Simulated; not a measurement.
# Cu2Ga2Se4, PBE: a self-consistent calculation at fixed positions

Program: an electronic-structure code (development build), plane waves with its own PAW datasets. The cell is strained, with displaced atoms. It was generated, and needn't be a real material.

## Input

Lengths are in Å, energies in eV and positions fractional. Keys for the starting density, mixing and convergence are left out.

```yaml
crystal:
  lattice:
    - [0.077084, 5.806227, 0.239669]
    - [5.559883, 0.077084, -0.047396]
    - [2.864984, 2.706512, -5.50266]
  atoms:
    - { symbol: Cu, position: [0.987511, 0.908092, 0.021439], spin: 1, spin_axis: [-0.06457, 0.31667, 0.94633] }
    - { symbol: Cu, position: [0.755871, 0.22928, 0.513558], spin: 1, spin_axis: [0.80942, 0.12298, -0.5742] }
    - { symbol: Ga, position: [0.494571, 0.499541, 0.03441] }
    - { symbol: Ga, position: [0.275271, 0.758145, 0.482298] }
    - { symbol: Se, position: [0.385968, 0.389699, 0.754194] }
    - { symbol: Se, position: [0.61128, 0.138932, 0.245033] }
    - { symbol: Se, position: [0.868883, 0.858907, 0.77234] }
    - { symbol: Se, position: [0.189594, 0.583656, 0.208196] }
kpoints:
  mp_grid: { grid: [4, 4, 3], shift: [0.0, 0.5, 0.5] }
magnetization:
  noncollinear: true
  spin_orbit: false
scf:
  occupations: { method: fermi_dirac }
hamiltonian:
  pseudopotentials: { kind: paw }
  xc: pbe
basis:
  ecutwfc: 420
```

## Result

- Free energy: -42692.7224 eV per cell, -5336.5903 eV per atom (its zero depends on the PAW datasets)
- Energy extrapolated to zero smearing: -42692.7213 eV per cell
- Valence electrons: 128
- k-points at the start of the run: 24
- Spin: spinor wavefunctions, with every site's spin moment under 0.01 μB

Electrons near each atom are the smooth valence density's integral over a sphere (radii in Å: Cu 1.40, Ga 1.40, Se 1.40). The spheres may overlap, only waves up to 11 Å⁻¹ are summed, and the values aren't ionic charges.

| Atom | Electrons |
|---|---|
| Cu 1 | 18.67 |
| Cu 2 | 18.46 |
| Ga 3 | 13.14 |
| Ga 4 | 11.99 |
| Se 5 | 15.07 |
| Se 6 | 15.28 |
| Se 7 | 15.28 |
| Se 8 | 15.63 |

Long-wave Fourier components of the smooth valence density, as its integral over the cell times exp(-iG·r), in electrons:

| h k l | d, Å | Re | Im |
|---|---|---|---|
| 0 0 1 | 5.584 | 6.17 | -4.09 |
| 1 0 0 | 5.324 | -1.73 | 4.23 |
| 0 1 1 | 5.013 | -2.98 | 19.1 |
| 1 0 1 | 4.973 | 2.22 | -2.29 |
| 0 1 0 | 4.939 | 1.08 | 1.57 |
| 1 1 1 | 4.067 | -2.11 | 11.4 |
| 1 -1 0 | 3.954 | 1.19 | 1.55 |
| 1 1 0 | 3.360 | 48.1 | 55.4 |
| 1 -1 -1 | 3.339 | 41.7 | -48.1 |
| 1 0 -1 | 3.257 | 14.4 | -10.5 |
| 1 1 2 | 3.219 | 47.8 | -43.3 |
| 1 -1 1 | 3.125 | 48.9 | 29.2 |
| 0 1 2 | 3.120 | 6.90 | 11.0 |
| 0 1 -1 | 3.067 | 0.63 | 14.7 |

This state isn't known to be the ground state.
